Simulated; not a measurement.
# AgTlS2, r2SCAN: a self-consistent calculation at fixed positions

Program: an electronic-structure code (development build), plane waves with its own PAW datasets. The cell is a known structure type with other elements put in, at an estimated volume. It was generated, and needn't be a real material.

## Input

Lengths are in Å, energies in eV and positions fractional. Keys for the starting density, mixing and convergence are left out.

```yaml
crystal:
  lattice:
    - [1.805494, 3.127205, 0.0]
    - [-1.805494, 3.127205, 0.0]
    - [0.0, 0.0, 6.746455]
  atoms:
    - { symbol: Ag, position: [0.0, 0.0, 0.0] }
    - { symbol: Tl, position: [0.0, 0.0, 0.5] }
    - { symbol: S, position: [0.3333, 0.3334, 0.245] }
    - { symbol: S, position: [0.6667, 0.6666, 0.755] }
kpoints:
  mp_grid: { grid: [6, 6, 3], shift: [0.0, 0.0, 0.0] }
magnetization:
  spin_polarized: false
scf:
  occupations: { method: gaussian, width: 0.0939 }
  lower_state_search: "off"
hamiltonian:
  pseudopotentials: { kind: paw }
  xc: r2scan
basis:
  ecutwfc: 500
```

## Result

- Free energy: -20874.2562 eV per cell, -5218.5640 eV per atom (its zero depends on the PAW datasets)
- Energy extrapolated to zero smearing: -20874.2515 eV per cell
- Valence electrons: 44
- k-points at the start of the run: 34
- Spin: not polarised

Electrons near each atom are the smooth valence density's integral over a sphere (radii in Å: Ag 1.40, Tl 1.40, S 1.32). The spheres may overlap, only waves up to 11 Å⁻¹ are summed, and the values aren't ionic charges.

| Atom | Electrons |
|---|---|
| Ag 1 | 18.02 |
| Tl 2 | 11.30 |
| S 3 | 5.36 |
| S 4 | 5.36 |

Long-wave Fourier components of the smooth valence density, as its integral over the cell times exp(-iG·r), in electrons:

| h k l | d, Å | Re | Im |
|---|---|---|---|
| 0 0 1 | 6.747 | 6.47 | 0.00 |
| 0 0 2 | 3.373 | 15.0 | 0.00 |
| 0 1 0 | 3.127 | 17.4 | 0.00 |
| 1 0 0 | 3.127 | 17.4 | 0.00 |
| 1 1 0 | 3.127 | 17.4 | 0.00 |
| 0 1 1 | 2.837 | 1.48 | 0.00 |
| 0 1 -1 | 2.837 | 9.65 | 0.00 |
| 1 0 1 | 2.837 | 1.48 | 0.00 |
| 1 0 -1 | 2.837 | 9.66 | 0.00 |
| 1 1 1 | 2.837 | 9.66 | 0.00 |
| 1 1 -1 | 2.837 | 1.48 | 0.00 |
| 0 1 2 | 2.293 | 16.2 | 0.00 |
| 0 1 -2 | 2.293 | 16.3 | 0.00 |
| 1 0 2 | 2.293 | 16.2 | 0.00 |

This state isn't known to be the ground state.
